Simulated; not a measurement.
# KNF3, a composed functional: a self-consistent calculation at fixed positions

Program: an electronic-structure code (development build), plane waves with its own PAW datasets. The cell is a known structure type with other elements put in, at an estimated volume. It was generated, and needn't be a real material.

## Input

Lengths are in Å, energies in eV and positions fractional. Keys for the starting density, mixing and convergence are left out.

```yaml
crystal:
  lattice:
    - [2.89335, 1.670479, 3.133638]
    - [-2.89335, 1.670479, 3.133638]
    - [0.0, -3.340958, 3.133638]
  atoms:
    - { symbol: K, position: [0.5, 0.5, 0.5] }
    - { symbol: "N", position: [0.0642, 0.0641, 0.0642] }
    - { symbol: F, position: [0.93183, 0.93179, 0.33146] }
    - { symbol: F, position: [0.33146, 0.93183, 0.93179] }
    - { symbol: F, position: [0.93179, 0.33146, 0.93183] }
kpoints:
  mp_grid: { grid: [2, 2, 2], shift: [0, 0, 0] }
magnetization:
  spin_polarized: false
scf:
  occupations: { method: cold, width: 0.0214 }
hamiltonian:
  pseudopotentials: { kind: paw }
  xc:
    exchange: pbe
    correlation: pbe
    exx: [{ coeff: 0.399, omega: 0.578 }, { coeff: 0.14 }]
basis:
  ecutwfc: 420
```

## Result

The hybrid ran on the mesh above. Its free energy and density were then corrected to a 4×4×4 mesh, by adding the change that a PBE run showed between the two meshes.

- Free energy: -4336.9991 eV per cell, -867.3998 eV per atom (its zero depends on the PAW datasets)
- Valence electrons: 35
- k-points at the start of the run: 8
- Spin: not polarised

Electrons near each atom are the smooth valence density's integral over a sphere (radii in Å: K 1.40, N 1.02, F 0.96). The spheres may overlap, only waves up to 11 Å⁻¹ are summed, and the values aren't ionic charges.

| Atom | Electrons |
|---|---|
| K 1 | 7.79 |
| N 2 | 6.20 |
| F 3 | 6.92 |
| F 4 | 6.92 |
| F 5 | 6.92 |

Long-wave Fourier components of the smooth valence density, as its integral over the cell times exp(-iG·r), in electrons:

| h k l | d, Å | Re | Im |
|---|---|---|---|
| 0 0 1 | 4.422 | 5.43 | -1.76 |
| 0 1 0 | 4.422 | 5.43 | -1.75 |
| 1 0 0 | 4.422 | 5.43 | -1.76 |
| 1 1 0 | 3.428 | 10.7 | -9.51 |
| 0 1 1 | 3.428 | 10.7 | -9.51 |
| 1 0 1 | 3.428 | 10.7 | -9.51 |
| 1 1 1 | 3.134 | 1.36 | -18.3 |
| 0 1 -1 | 2.893 | 4.70 | 0.00 |
| 1 0 -1 | 2.893 | 4.70 | 0.00 |
| 1 -1 0 | 2.893 | 4.70 | 0.00 |
| 1 1 -1 | 2.421 | -10.9 | -8.38 |
| 1 -1 1 | 2.421 | -10.9 | -8.38 |
| 1 -1 -1 | 2.421 | -10.9 | 8.38 |
| 0 0 2 | 2.211 | 8.54 | 8.75 |

This state isn't known to be the ground state.
